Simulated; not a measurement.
# Al4Hg2Se7, a composed functional: a self-consistent calculation at fixed positions

Program: an electronic-structure code (development build), plane waves with its own PAW datasets. The cell is a crystal's, with a point defect. It was generated, and needn't be a real material.

## Input

Lengths are in Å, energies in eV and positions fractional. Keys for the starting density, mixing and convergence are left out.

```yaml
crystal:
  lattice:
    - [-2.72862, 8.636759, 5.38998]
    - [5.857003, 0.055846, 0.123422]
    - [2.840311, 2.878747, -5.330344]
  atoms:
    - { symbol: Al, position: [0.390128, 0.312485, 0.853613] }
    - { symbol: Al, position: [0.883187, 0.239074, 0.358655] }
    - { symbol: Hg, position: [0.016019, 0.011222, 0.988185] }
    - { symbol: Hg, position: [0.523942, 0.999143, 0.536552] }
    - { symbol: Se, position: [0.208811, 0.408459, 0.944017] }
    - { symbol: Se, position: [0.709397, 0.401749, 0.454436] }
    - { symbol: Se, position: [0.30333, 0.153281, 0.58411] }
    - { symbol: Se, position: [0.822583, 0.173705, 0.985582] }
    - { symbol: Se, position: [0.419697, 0.865305, 0.164013] }
    - { symbol: Se, position: [0.916999, 0.801899, 0.656486] }
    - { symbol: Se, position: [0.58274, 0.577568, 0.871877] }
    - { symbol: Al, position: [0.258596, 0.46959, 0.292974] }
    - { symbol: Al, position: [0.762614, 0.522984, 0.745224] }
kpoints:
  mp_grid: { grid: [2, 4, 3], shift: [0.5, 0.0, 0.5] }
magnetization:
  spin_polarized: false
scf:
  occupations: { method: fermi_dirac, width: 0.0137 }
  lower_state_search: "off"
hamiltonian:
  pseudopotentials: { kind: paw }
  xc: { exchange: r2scan, correlation: pbe }
basis:
  ecutwfc: 500
```

## Result

- Free energy: -68161.8205 eV per cell, -5243.2170 eV per atom (its zero depends on the PAW datasets)
- Energy extrapolated to zero smearing: -68161.8205 eV per cell
- Valence electrons: 164
- k-points at the start of the run: 12
- Spin: not polarised

Electrons near each atom are the smooth valence density's integral over a sphere (radii in Å: Al 1.40, Hg 1.40, Se 1.40). The spheres may overlap, only waves up to 11 Å⁻¹ are summed, and the values aren't ionic charges.

| Atom | Electrons |
|---|---|
| Al 1 | 2.31 |
| Al 2 | 1.72 |
| Hg 3 | 18.53 |
| Hg 4 | 18.51 |
| Se 5 | 15.17 |
| Se 6 | 15.21 |
| Se 7 | 15.31 |
| Se 8 | 15.31 |
| Se 9 | 15.04 |
| Se 10 | 15.33 |
| Se 11 | 15.25 |
| Al 12 | 2.20 |
| Al 13 | 3.22 |

Long-wave Fourier components of the smooth valence density, as its integral over the cell times exp(-iG·r), in electrons:

| h k l | d, Å | Re | Im |
|---|---|---|---|
| 1 0 0 | 10.203 | -11.6 | 8.21 |
| 0 0 1 | 6.080 | 10.9 | 24.8 |
| 1 0 -1 | 5.403 | 31.7 | -17.6 |
| 0 1 0 | 5.240 | 22.5 | -13.4 |
| 2 0 0 | 5.101 | 7.60 | 12.8 |
| 1 -1 0 | 5.073 | 11.4 | -2.38 |
| 1 0 1 | 5.060 | 21.9 | -1.09 |
| 0 1 1 | 5.059 | -6.25 | -5.15 |
| 1 -1 -1 | 5.057 | 12.2 | 13.1 |
| 1 1 0 | 4.335 | 2.22 | -14.0 |
| 1 1 1 | 4.143 | 22.2 | -14.7 |
| 2 -1 -1 | 4.140 | -12.0 | 21.3 |
| 2 -1 0 | 4.066 | 44.2 | -8.87 |
| 2 0 -1 | 4.060 | 1.89 | -5.66 |

This state isn't known to be the ground state.
